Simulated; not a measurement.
# Ag8O4, r2SCAN: a self-consistent calculation at fixed positions

Program: an electronic-structure code (development build), plane waves with its own PAW datasets. The cell is strained, with displaced atoms. It was generated, and needn't be a real material.

## Input

Lengths are in Å, energies in eV and positions fractional. Keys for the starting density, mixing and convergence are left out.

```yaml
crystal:
  lattice:
    - [9.533179, 0.112162, -0.150851]
    - [0.056081, 4.628245, 0.055691]
    - [-0.075425, 0.055691, 4.676008]
  atoms:
    - { symbol: Ag, position: [0.02453, 0.990704, 0.025319] }
    - { symbol: Ag, position: [0.512064, 0.990392, 0.979175] }
    - { symbol: Ag, position: [0.005065, 0.539326, 0.455204] }
    - { symbol: Ag, position: [0.497913, 0.547317, 0.471467] }
    - { symbol: Ag, position: [0.242132, 0.5121, 0.999247] }
    - { symbol: Ag, position: [0.761771, 0.539385, 0.968216] }
    - { symbol: Ag, position: [0.248007, 0.028963, 0.503697] }
    - { symbol: Ag, position: [0.738093, 0.976792, 0.542329] }
    - { symbol: O, position: [0.123655, 0.259709, 0.30824] }
    - { symbol: O, position: [0.604935, 0.277831, 0.248551] }
    - { symbol: O, position: [0.375557, 0.792716, 0.770599] }
    - { symbol: O, position: [0.878658, 0.761334, 0.804286] }
kpoints:
  mp_grid: { grid: [2, 4, 4], shift: [0.5, 0.0, 0.0] }
magnetization:
  spin_polarized: false
scf:
  occupations: { method: fermi_dirac, width: 0.0955 }
  lower_state_search: "off"
hamiltonian:
  pseudopotentials: { kind: paw }
  xc: r2scan
basis:
  ecutwfc: 500
```

## Result

- Free energy: -63093.6217 eV per cell, -5257.8018 eV per atom (its zero depends on the PAW datasets)
- Energy extrapolated to zero smearing: -63093.6128 eV per cell
- Valence electrons: 176
- k-points at the start of the run: 16
- Spin: not polarised

Electrons near each atom are the smooth valence density's integral over a sphere (radii in Å: Ag 1.40, O 0.95). The spheres may overlap, only waves up to 11 Å⁻¹ are summed, and the values aren't ionic charges.

| Atom | Electrons |
|---|---|
| Ag 1 | 18.18 |
| Ag 2 | 18.42 |
| Ag 3 | 18.31 |
| Ag 4 | 18.21 |
| Ag 5 | 18.01 |
| Ag 6 | 18.64 |
| Ag 7 | 18.64 |
| Ag 8 | 18.09 |
| O 9 | 5.89 |
| O 10 | 5.65 |
| O 11 | 5.75 |
| O 12 | 5.87 |

Long-wave Fourier components of the smooth valence density, as the integral over the cell of the density times exp(-iG·r), in electrons:

| h k l | d, Å | Re | Im |
|---|---|---|---|
| 1 0 0 | 9.527 | 0.51 | -2.89 |
| 2 0 0 | 4.764 | 1.23 | -9.71 |
| 0 0 1 | 4.673 | 1.41 | 0.05 |
| 0 1 0 | 4.626 | 1.75 | 14.7 |
| 1 0 -1 | 4.250 | 9.58 | 7.18 |
| 1 1 0 | 4.202 | -11.1 | -1.12 |
| 1 0 1 | 4.143 | -4.81 | -3.61 |
| 1 -1 0 | 4.122 | 4.40 | -0.97 |
| 2 0 -1 | 3.391 | 18.2 | 15.4 |
| 2 1 0 | 3.360 | -18.2 | -1.90 |
| 0 1 1 | 3.329 | -17.5 | 12.6 |
| 2 0 1 | 3.283 | -18.6 | -12.8 |
| 2 -1 0 | 3.279 | 17.7 | -9.88 |
| 0 1 -1 | 3.248 | 17.0 | -6.13 |

This state isn't known to be the ground state.
